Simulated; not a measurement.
# Pd4Sb4Te4, PBEsol: a self-consistent calculation at fixed positions

Program: an electronic-structure code (development build), plane waves with its own PAW datasets. The cell is a known structure type with other elements put in, at an estimated volume. It was generated, and needn't be a real material.

## Input

Lengths are in Å, energies in eV and positions fractional. Keys for the starting density, mixing and convergence are left out.

```yaml
crystal:
  lattice:
    - [6.632954, 0.0, 0.0]
    - [0.0, 6.632954, 0.0]
    - [0.0, 0.0, 6.632954]
  atoms:
    - { symbol: Pd, position: [0.99618, 0.99618, 0.99618] }
    - { symbol: Pd, position: [0.50382, 0.00382, 0.49618] }
    - { symbol: Pd, position: [0.49618, 0.50382, 0.00382] }
    - { symbol: Pd, position: [0.00382, 0.49618, 0.50382] }
    - { symbol: Sb, position: [0.62342, 0.62342, 0.62342] }
    - { symbol: Sb, position: [0.87658, 0.37658, 0.12342] }
    - { symbol: Sb, position: [0.12342, 0.87658, 0.37658] }
    - { symbol: Sb, position: [0.37658, 0.12342, 0.87658] }
    - { symbol: Te, position: [0.38203, 0.38203, 0.38203] }
    - { symbol: Te, position: [0.11797, 0.61797, 0.88203] }
    - { symbol: Te, position: [0.88203, 0.11797, 0.61797] }
    - { symbol: Te, position: [0.61797, 0.88203, 0.11797] }
kpoints:
  mp_grid: { grid: [3, 3, 3], shift: [0.5, 0.5, 0.5] }
magnetization:
  spin_polarized: false
scf:
  occupations: { method: gaussian, width: 0.0276 }
  lower_state_search: "off"
hamiltonian:
  pseudopotentials: { kind: paw }
  xc: pbesol
basis:
  ecutwfc: 420
```

## Result

- Free energy: -80869.2226 eV per cell, -6739.1019 eV per atom (its zero depends on the PAW datasets)
- Energy extrapolated to zero smearing: -80869.2204 eV per cell
- Valence electrons: 196
- k-points at the start of the run: 4
- Spin: not polarised

Electrons near each atom are the smooth valence density's integral over a sphere (radii in Å: Pd 1.40, Sb 1.40, Te 1.40). The spheres may overlap, only waves up to 11 Å⁻¹ are summed, and the values aren't ionic charges.

| Atom | Electrons |
|---|---|
| Pd 1 | 17.33 |
| Pd 2 | 17.33 |
| Pd 3 | 17.33 |
| Pd 4 | 17.33 |
| Sb 5 | 13.03 |
| Sb 6 | 13.03 |
| Sb 7 | 13.03 |
| Sb 8 | 13.03 |
| Te 9 | 14.13 |
| Te 10 | 14.13 |
| Te 11 | 14.13 |
| Te 12 | 14.13 |

Long-wave Fourier components of the smooth valence density, as its integral over the cell times exp(-iG·r), in electrons:

| h k l | d, Å | Re | Im |
|---|---|---|---|
| 0 1 1 | 4.690 | 0.00 | 2.93 |
| 0 1 -1 | 4.690 | 0.00 | 2.93 |
| 1 0 1 | 4.690 | 0.00 | 2.93 |
| 1 0 -1 | 4.690 | 0.00 | -2.93 |
| 1 1 0 | 4.690 | 0.00 | 2.93 |
| 1 -1 0 | 4.690 | 0.00 | 2.93 |
| 1 1 1 | 3.829 | 21.2 | -0.61 |
| 1 1 -1 | 3.829 | 21.2 | 0.61 |
| 1 -1 1 | 3.829 | 21.2 | 0.61 |
| 1 -1 -1 | 3.829 | 21.2 | -0.61 |
| 0 0 2 | 3.317 | 54.4 | 0.00 |
| 0 2 0 | 3.317 | 54.4 | 0.00 |
| 2 0 0 | 3.317 | 54.4 | 0.00 |
| 0 1 2 | 2.966 | 0.00 | -0.12 |

This state isn't known to be the ground state.
